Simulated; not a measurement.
# Mn2Sb4O12, a composed functional: a self-consistent calculation at fixed positions

Program: an electronic-structure code (development build), plane waves with its own PAW datasets. The cell is a slab in vacuum. It was generated, and needn't be a real material.

## Input

Lengths are in Å, energies in eV and positions fractional. Keys for the starting density, mixing and convergence are left out.

```yaml
crystal:
  lattice:
    - [5.285036, 0.0, 0.0]
    - [-2.643033, 4.587334, 0.0]
    - [0.0, 0.0, 25.41719071]
  atoms:
    - { symbol: Mn, position: [0.035455, 0.016962, 0.42137603] }
    - { symbol: Mn, position: [0.053008, 0.99893, 0.60711571] }
    - { symbol: Sb, position: [0.338438, 0.690192, 0.33450026] }
    - { symbol: Sb, position: [0.308961, 0.65833, 0.52262072] }
    - { symbol: Sb, position: [0.669684, 0.337648, 0.33441934] }
    - { symbol: Sb, position: [0.632129, 0.325834, 0.52795043] }
    - { symbol: O, position: [0.363683, 0.996918, 0.47606131] }
    - { symbol: O, position: [0.383095, 0.030122, 0.66329898] }
    - { symbol: O, position: [0.012029, 0.389052, 0.47456661] }
    - { symbol: O, position: [0.032301, 0.353406, 0.66558067] }
    - { symbol: O, position: [0.634535, 0.582882, 0.4849114] }
    - { symbol: O, position: [0.658737, 0.642369, 0.66263834] }
    - { symbol: O, position: [0.004108, 0.627456, 0.37746992] }
    - { symbol: O, position: [0.959724, 0.635889, 0.55920116] }
    - { symbol: O, position: [0.611783, 0.988578, 0.37043741] }
    - { symbol: O, position: [0.684385, 0.057712, 0.57354695] }
    - { symbol: O, position: [0.374785, 0.359649, 0.38276082] }
    - { symbol: O, position: [0.368505, 0.377432, 0.56388262] }
kpoints:
  mp_grid: { grid: [4, 4, 1], shift: [0.0, 0.0, 0.0] }
magnetization:
  spin_polarized: false
scf:
  occupations: { method: fermi_dirac, width: 0.0837 }
  lower_state_search: "off"
hamiltonian:
  pseudopotentials: { kind: paw }
  xc: { exchange: r2scan, correlation: pbesol }
efield:
  axis: 3
  dipole_correction: true
  amplitude: 0.09
basis:
  ecutwfc: 500
```

## Result

- Free energy: -40657.8110 eV per cell, -2258.7673 eV per atom (its zero depends on the PAW datasets)
- Energy extrapolated to zero smearing: -40657.6002 eV per cell
- Valence electrons: 162
- k-points at the start of the run: 10
- Spin: not polarised

Electrons near each atom are the smooth valence density's integral over a sphere (radii in Å: Mn 1.40, Sb 1.40, O 0.95). The spheres may overlap, only waves up to 11 Å⁻¹ are summed, and the values aren't ionic charges.

| Atom | Electrons |
|---|---|
| Mn 1 | 13.85 |
| Mn 2 | 13.83 |
| Sb 3 | 13.75 |
| Sb 4 | 13.53 |
| Sb 5 | 13.45 |
| Sb 6 | 14.74 |
| O 7 | 5.71 |
| O 8 | 5.15 |
| O 9 | 5.71 |
| O 10 | 5.12 |
| O 11 | 5.90 |
| O 12 | 5.13 |
| O 13 | 5.78 |
| O 14 | 5.88 |
| O 15 | 5.94 |
| O 16 | 5.63 |
| O 17 | 5.68 |
| O 18 | 5.94 |

Long-wave Fourier components of the smooth valence density, as its integral over the cell times exp(-iG·r), in electrons:

| h k l | d, Å | Re | Im |
|---|---|---|---|
| 0 0 1 | 25.417 | -125 | -11.0 |
| 0 0 2 | 12.709 | 45.6 | 8.02 |
| 0 0 3 | 8.472 | 15.4 | 8.02 |
| 0 0 4 | 6.354 | -23.1 | -23.5 |
| 0 0 5 | 5.083 | -5.34 | 26.8 |
| 0 1 0 | 4.587 | -5.86 | -4.19 |
| 1 -1 0 | 4.580 | -4.64 | -10.9 |
| 1 0 0 | 4.579 | -5.89 | -7.43 |
| 0 1 1 | 4.514 | 5.95 | 12.1 |
| 0 1 -1 | 4.514 | 1.62 | -4.69 |
| 1 -1 1 | 4.507 | 2.28 | 21.7 |
| 1 -1 -1 | 4.507 | -0.16 | -2.85 |
| 1 0 1 | 4.507 | 2.35 | 16.0 |
| 1 0 -1 | 4.507 | 2.31 | -2.95 |

This state isn't known to be the ground state.
